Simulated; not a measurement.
# InMn2As2, PBE: a self-consistent calculation at fixed positions

Program: an electronic-structure code (development build), plane waves with its own PAW datasets. The cell is a known structure type with other elements put in, at an estimated volume. It was generated, and needn't be a real material.

## Input

Lengths are in Å, energies in eV and positions fractional. Keys for the starting density, mixing and convergence are left out.

```yaml
crystal:
  lattice:
    - [2.116549, 3.66597, 0.0]
    - [-2.116549, 3.66597, 0.0]
    - [0.0, 0.0, 6.954376]
  atoms:
    - { symbol: In, position: [0.0, 0.0, 0.0] }
    - { symbol: Mn, position: [0.3333, 0.3334, 0.6342] }
    - { symbol: Mn, position: [0.6667, 0.6666, 0.3658] }
    - { symbol: As, position: [0.3333, 0.3334, 0.2507] }
    - { symbol: As, position: [0.6667, 0.6666, 0.7493] }
kpoints:
  mp_grid: { grid: [5, 5, 3], shift: [0.0, 0.0, 0.5] }
magnetization:
  spin_polarized: false
scf:
  occupations: { method: methfessel_paxton, width: 0.0365 }
  lower_state_search: "off"
hamiltonian:
  pseudopotentials: { kind: paw }
  xc: pbe
basis:
  ecutwfc: 420
```

## Result

- Free energy: -23104.9067 eV per cell, -4620.9813 eV per atom (its zero depends on the PAW datasets)
- Energy extrapolated to zero smearing: -23104.9058 eV per cell
- Valence electrons: 73
- k-points at the start of the run: 24
- Spin: not polarised

Electrons near each atom are the smooth valence density's integral over a sphere (radii in Å: In 1.40, Mn 1.40, As 1.40). The spheres may overlap, only waves up to 11 Å⁻¹ are summed, and the values aren't ionic charges.

| Atom | Electrons |
|---|---|
| In 1 | 11.32 |
| Mn 2 | 14.21 |
| Mn 3 | 14.21 |
| As 4 | 14.07 |
| As 5 | 14.07 |

Long-wave Fourier components of the smooth valence density, as its integral over the cell times exp(-iG·r), in electrons:

| h k l | d, Å | Re | Im |
|---|---|---|---|
| 0 0 1 | 6.954 | -7.11 | 0.00 |
| 0 1 0 | 3.666 | -14.1 | 0.00 |
| 1 1 0 | 3.666 | -14.0 | 0.00 |
| 1 0 0 | 3.666 | -14.0 | 0.00 |
| 0 0 2 | 3.477 | -16.0 | 0.00 |
| 0 1 1 | 3.243 | 11.1 | 0.00 |
| 0 1 -1 | 3.243 | 19.5 | 0.00 |
| 1 0 1 | 3.243 | 11.1 | 0.00 |
| 1 0 -1 | 3.243 | 19.5 | 0.00 |
| 1 1 1 | 3.243 | 19.5 | 0.00 |
| 1 1 -1 | 3.243 | 11.1 | 0.00 |
| 0 1 2 | 2.523 | 0.62 | 0.00 |
| 0 1 -2 | 2.523 | 31.9 | 0.00 |
| 1 0 2 | 2.523 | 0.60 | 0.00 |

This state isn't known to be the ground state.
